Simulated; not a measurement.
# Se2Rh, r2SCAN with spin-orbit coupling: a self-consistent calculation at fixed positions

Program: an electronic-structure code (development build), plane waves with its own PAW datasets. The cell is a known structure type with other elements put in, at an estimated volume. It was generated, and needn't be a real material.

## Input

Lengths are in Å, energies in eV and positions fractional. Keys for the starting density, mixing and convergence are left out.

```yaml
crystal:
  lattice:
    - [3.414025, 0.0, 0.0]
    - [-1.707013, 2.956633, 0.0]
    - [0.0, -1.971085, 6.360527]
  atoms:
    - { symbol: Se, position: [0.25, 0.5, 0.75] }
    - { symbol: Se, position: [0.75, 0.5, 0.25] }
    - { symbol: Rh, position: [0.0, 0.0, 0.0], spin: 1, spin_axis: [0.0, -0.29601, 0.95519] }
kpoints:
  mp_grid: { grid: [6, 6, 3], shift: [0.0, 0.5, 0.0] }
magnetization:
  noncollinear: true
  spin_orbit: true
scf:
  occupations: { method: fermi_dirac }
hamiltonian:
  pseudopotentials: { kind: paw_fr }
  xc: r2scan
basis:
  ecutwfc: 500
```

## Result

- Free energy: -17359.0646 eV per cell, -5786.3549 eV per atom (its zero depends on the PAW datasets)
- Energy extrapolated to zero smearing: -17359.0309 eV per cell
- Valence electrons: 49
- k-points at the start of the run: 33
- Spin: spinor wavefunctions, with every site's spin moment under 0.01 μB

Electrons near each atom are the smooth valence density's integral over a sphere (radii in Å: Se 1.40, Rh 1.40). The spheres may overlap, only waves up to 11 Å⁻¹ are summed, and the values aren't ionic charges.

| Atom | Electrons |
|---|---|
| Se 1 | 14.96 |
| Se 2 | 14.96 |
| Rh 3 | 16.37 |

Long-wave Fourier components of the smooth valence density, as its integral over the cell times exp(-iG·r), in electrons:

| h k l | d, Å | Re | Im |
|---|---|---|---|
| 0 0 1 | 6.361 | 15.1 | 0.00 |
| 0 0 2 | 3.180 | -11.2 | 0.00 |
| 0 1 -1 | 2.922 | 10.5 | 0.00 |
| 1 0 0 | 2.922 | 10.5 | 0.00 |
| 1 -1 0 | 2.922 | 10.5 | 0.00 |
| 0 1 0 | 2.824 | -10.7 | 0.00 |
| 1 0 -1 | 2.824 | -10.7 | 0.00 |
| 1 -1 1 | 2.824 | -10.7 | 0.00 |
| 1 0 1 | 2.513 | 28.0 | 0.00 |
| 1 -1 -1 | 2.513 | 28.0 | 0.00 |
| 0 1 -2 | 2.513 | 28.0 | 0.00 |
| 0 1 1 | 2.337 | 8.28 | 0.00 |
| 1 0 -2 | 2.337 | 8.28 | 0.00 |
| 1 -1 2 | 2.337 | 8.28 | 0.00 |

This state isn't known to be the ground state.
